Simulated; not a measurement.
# F6PdZn, r2SCAN with spin-orbit coupling: a self-consistent calculation at fixed positions

Program: an electronic-structure code (development build), plane waves with its own PAW datasets. The cell matches entry 1537400 of the Crystallography Open Database, at 0.982 times its volume per atom.

## Input

Lengths are in Å, energies in eV and positions fractional. Keys for the starting density, mixing and convergence are left out.

```yaml
crystal:
  lattice:
    - [2.460215, 4.261211, 0.0]
    - [-2.460215, 4.261211, 0.0]
    - [0.0, -2.840807, 4.536069]
  atoms:
    - { symbol: F, position: [0.244, 0.624, 0.775] }
    - { symbol: F, position: [0.907, 0.244, 0.775] }
    - { symbol: F, position: [0.624, 0.907, 0.775] }
    - { symbol: F, position: [0.756, 0.376, 0.225] }
    - { symbol: F, position: [0.093, 0.756, 0.225] }
    - { symbol: F, position: [0.376, 0.093, 0.225] }
    - { symbol: Pd, position: [0.0, 0.0, 0.0], spin: 1, spin_axis: [0.0, -0.53077, 0.84751] }
    - { symbol: Zn, position: [0.5, 0.5, 0.5] }
kpoints:
  mp_grid: { grid: [5, 5, 4], shift: [0.5, 0.5, 0.0] }
magnetization:
  noncollinear: true
  spin_orbit: true
scf:
  occupations: { method: methfessel_paxton, width: 0.2165 }
hamiltonian:
  pseudopotentials: { kind: paw_fr }
  xc: r2scan
basis:
  ecutwfc: 500
```

## Result

- Free energy: -15157.4349 eV per cell, -1894.6794 eV per atom (its zero depends on the PAW datasets)
- Energy extrapolated to zero smearing: -15157.4349 eV per cell
- Valence electrons: 72
- k-points at the start of the run: 51
- Spin: spinor wavefunctions, with every site's spin moment under 0.01 μB

Electrons near each atom are the smooth valence density's integral over a sphere (radii in Å: F 0.96, Pd 1.40, Zn 1.40). The spheres may overlap, only waves up to 11 Å⁻¹ are summed, and the values aren't ionic charges.

| Atom | Electrons |
|---|---|
| F 1 | 6.78 |
| F 2 | 6.78 |
| F 3 | 6.78 |
| F 4 | 6.78 |
| F 5 | 6.78 |
| F 6 | 6.78 |
| Pd 7 | 18.95 |
| Zn 8 | 11.30 |

Long-wave Fourier components of the smooth valence density, as its integral over the cell times exp(-iG·r), in electrons:

| h k l | d, Å | Re | Im |
|---|---|---|---|
| 0 0 1 | 4.536 | 10.4 | 0.00 |
| 0 1 0 | 4.066 | 6.06 | 0.00 |
| 1 0 0 | 4.066 | 6.06 | 0.00 |
| 1 1 -1 | 4.066 | 6.06 | 0.00 |
| 0 1 -1 | 3.611 | 25.0 | 0.00 |
| 1 0 -1 | 3.611 | 25.0 | 0.00 |
| 1 1 0 | 3.611 | 25.0 | 0.00 |
| 0 1 1 | 2.659 | 15.7 | 0.00 |
| 1 0 1 | 2.659 | 15.7 | 0.00 |
| 1 1 -2 | 2.659 | 15.7 | 0.00 |
| 1 -1 0 | 2.460 | 3.05 | 0.00 |
| 1 2 -1 | 2.460 | 3.05 | 0.00 |
| 2 1 -1 | 2.460 | 3.05 | 0.00 |
| 0 1 -2 | 2.294 | 0.91 | 0.00 |

This state isn't known to be the ground state.
